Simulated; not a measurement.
# Au2Yb2Sn2, PBE: a self-consistent calculation at fixed positions

Program: an electronic-structure code (development build), plane waves with its own PAW datasets. The cell is a known structure type with other elements put in, at an estimated volume. It was generated, and needn't be a real material.

## Input

Lengths are in Å, energies in eV and positions fractional. Keys for the starting density, mixing and convergence are left out.

```yaml
crystal:
  lattice:
    - [2.292827, 3.971287, 0.0]
    - [-2.292827, 3.971287, 0.0]
    - [0.0, 0.0, 7.660531]
  atoms:
    - { symbol: Au, position: [0.3333, 0.3334, 0.7119] }
    - { symbol: Au, position: [0.6666, 0.6667, 0.2119] }
    - { symbol: Yb, position: [0.0, 0.0, 0.0] }
    - { symbol: Yb, position: [0.0, 0.0, 0.5] }
    - { symbol: Sn, position: [0.3333, 0.3334, 0.2752] }
    - { symbol: Sn, position: [0.6666, 0.6667, 0.7752] }
kpoints:
  mp_grid: { grid: [5, 5, 3], shift: [0.0, 0.0, 0.0] }
magnetization:
  spin_polarized: false
scf:
  occupations: { method: fermi_dirac }
  lower_state_search: "off"
hamiltonian:
  pseudopotentials: { kind: paw }
  xc: pbe
basis:
  ecutwfc: 420
```

## Result

- Free energy: -65941.2405 eV per cell, -10990.2068 eV per atom (its zero depends on the PAW datasets)
- Energy extrapolated to zero smearing: -65941.1011 eV per cell
- Valence electrons: 114
- k-points at the start of the run: 24
- Spin: not polarised

Electrons near each atom are the smooth valence density's integral over a sphere (radii in Å: Au 1.40, Yb 1.40, Sn 1.40). The spheres may overlap, only waves up to 11 Å⁻¹ are summed, and the values aren't ionic charges.

| Atom | Electrons |
|---|---|
| Au 1 | 17.97 |
| Au 2 | 17.97 |
| Yb 3 | 22.02 |
| Yb 4 | 22.02 |
| Sn 5 | 12.43 |
| Sn 6 | 12.43 |

Long-wave Fourier components of the smooth valence density, as the integral over the cell of the density times exp(-iG·r), in electrons:

| h k l | d, Å | Re | Im |
|---|---|---|---|
| 0 1 0 | 3.971 | 13.4 | 0.01 |
| 1 0 0 | 3.971 | 13.4 | -0.01 |
| 1 1 0 | 3.971 | 13.4 | 0.00 |
| 0 0 2 | 3.830 | -6.22 | -6.77 |
| 0 1 1 | 3.526 | 6.51 | 8.02 |
| 0 1 -1 | 3.526 | -6.50 | 8.02 |
| 1 0 1 | 3.526 | 6.50 | 8.02 |
| 1 0 -1 | 3.526 | -6.51 | 8.02 |
| 1 1 1 | 3.526 | -6.51 | -8.02 |
| 1 1 -1 | 3.526 | 6.51 | -8.02 |
| 0 1 2 | 2.757 | 47.9 | 2.58 |
| 0 1 -2 | 2.757 | 47.9 | -2.59 |
| 1 0 2 | 2.757 | 47.9 | 2.59 |
| 1 0 -2 | 2.757 | 47.9 | -2.58 |

This state isn't known to be the ground state.
